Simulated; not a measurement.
# Bi4O8I2Sm2Ge, r2SCAN +U: a self-consistent calculation at fixed positions

Program: an electronic-structure code (development build), plane waves with its own PAW datasets. The cell is a crystal's, with a point defect. It was generated, and needn't be a real material.

## Input

Lengths are in Å, energies in eV and positions fractional. Keys for the starting density, mixing and convergence are left out.

```yaml
crystal:
  lattice:
    - [7.920243, -0.086287, 0.013568]
    - [-0.043144, 3.954557, -0.041063]
    - [3.976651, -0.143198, 9.614177]
  atoms:
    - { symbol: Bi, position: [0.400596, 0.504754, 0.717878] }
    - { symbol: Bi, position: [0.867641, 0.493349, 0.736074] }
    - { symbol: Bi, position: [0.150751, 0.485936, 0.240542] }
    - { symbol: Bi, position: [0.624411, 0.53859, 0.280158] }
    - { symbol: O, position: [0.322256, 0.041826, 0.870204] }
    - { symbol: O, position: [0.811485, 0.033894, 0.864533] }
    - { symbol: O, position: [0.102307, 0.480307, 0.876154] }
    - { symbol: O, position: [0.582161, 0.493974, 0.842476] }
    - { symbol: O, position: [0.163635, 0.985806, 0.172245] }
    - { symbol: O, position: [0.690353, 0.046793, 0.124209] }
    - { symbol: O, position: [0.461702, 0.491347, 0.126927] }
    - { symbol: O, position: [0.894085, 0.487149, 0.174383] }
    - { symbol: I, position: [0.260924, 0.948987, 0.486007] }
    - { symbol: I, position: [0.739698, 0.048938, 0.509587] }
    - { symbol: Sm, position: [0.020528, 0.963065, 0.99673], spin: 5.0 }
    - { symbol: Sm, position: [0.5036, 0.993377, 0.007982], spin: -5.0 }
    - { symbol: Ge, position: [0.081416, 0.034387, 0.732966] }
kpoints:
  mp_grid: { grid: [3, 5, 2], shift: [0.5, 0.0, 0.5] }
magnetization:
  spin_polarized: true
scf:
  occupations: { method: fermi_dirac, width: 0.1422 }
hamiltonian:
  pseudopotentials: { kind: paw }
  xc: r2scan
  hubbard:
    projectors: all-electron-ortho-atomic
    sites: [{ species: Sm, l: f, u_eff: 3.86 }]
basis:
  ecutwfc: 500
```

## Result

- Free energy: -90068.2356 eV per cell, -5298.1315 eV per atom (its zero depends on the PAW datasets)
- Energy extrapolated to zero smearing: -90068.1030 eV per cell
- Valence electrons: 188
- k-points at the start of the run: 15
- Spin: collinear
- Total spin moment of the cell: about 0.0 μB

Electrons near each atom are the smooth valence density's integral over a sphere (radii in Å: Bi 1.40, O 0.95, I 1.40, Sm 1.40, Ge 1.40). The spheres may overlap, only waves up to 11 Å⁻¹ are summed, and the values aren't ionic charges. The spin moments are the program's own, from other spheres that don't overlap.

| Atom | Electrons | Spin moment, μB |
|---|---|---|
| Bi 1 | 12.62 | 0.00 |
| Bi 2 | 12.95 | 0.00 |
| Bi 3 | 12.85 | 0.00 |
| Bi 4 | 12.74 | 0.00 |
| O 5 | 5.68 | -0.01 |
| O 6 | 5.76 | 0.00 |
| O 7 | 5.72 | -0.03 |
| O 8 | 5.71 | 0.01 |
| O 9 | 5.79 | 0.00 |
| O 10 | 5.65 | 0.01 |
| O 11 | 5.72 | 0.02 |
| O 12 | 5.73 | -0.01 |
| I 13 | 15.26 | 0.00 |
| I 14 | 15.14 | 0.00 |
| Sm 15 | 13.76 | 4.89 |
| Sm 16 | 13.73 | -4.88 |
| Ge 17 | 13.49 | 0.00 |

Long-wave Fourier components of the smooth valence density, as its integral over the cell times exp(-iG·r), in electrons:

| h k l | d, Å | Re | Im |
|---|---|---|---|
| 0 0 1 | 9.606 | 19.5 | 11.3 |
| 1 0 1 | 7.329 | 4.41 | 8.55 |
| 1 0 0 | 7.313 | 4.74 | -4.98 |
| 1 0 2 | 4.987 | -11.2 | 2.44 |
| 1 0 -1 | 4.972 | -0.05 | -9.93 |
| 0 0 2 | 4.803 | -12.9 | -4.59 |
| 2 0 1 | 3.959 | 14.8 | 4.27 |
| 0 1 0 | 3.953 | 15.8 | -2.89 |
| 0 1 -1 | 3.683 | -4.39 | -10.3 |
| 2 0 2 | 3.665 | -1.45 | 0.85 |
| 2 0 0 | 3.657 | -1.28 | -14.5 |
| 0 1 1 | 3.629 | 6.35 | 8.27 |
| 1 -1 1 | 3.521 | 6.74 | 8.84 |
| 1 -1 0 | 3.495 | 5.15 | -5.13 |

This state isn't known to be the ground state. An open f shell has many self-consistent states, and a run often ends in a higher one.
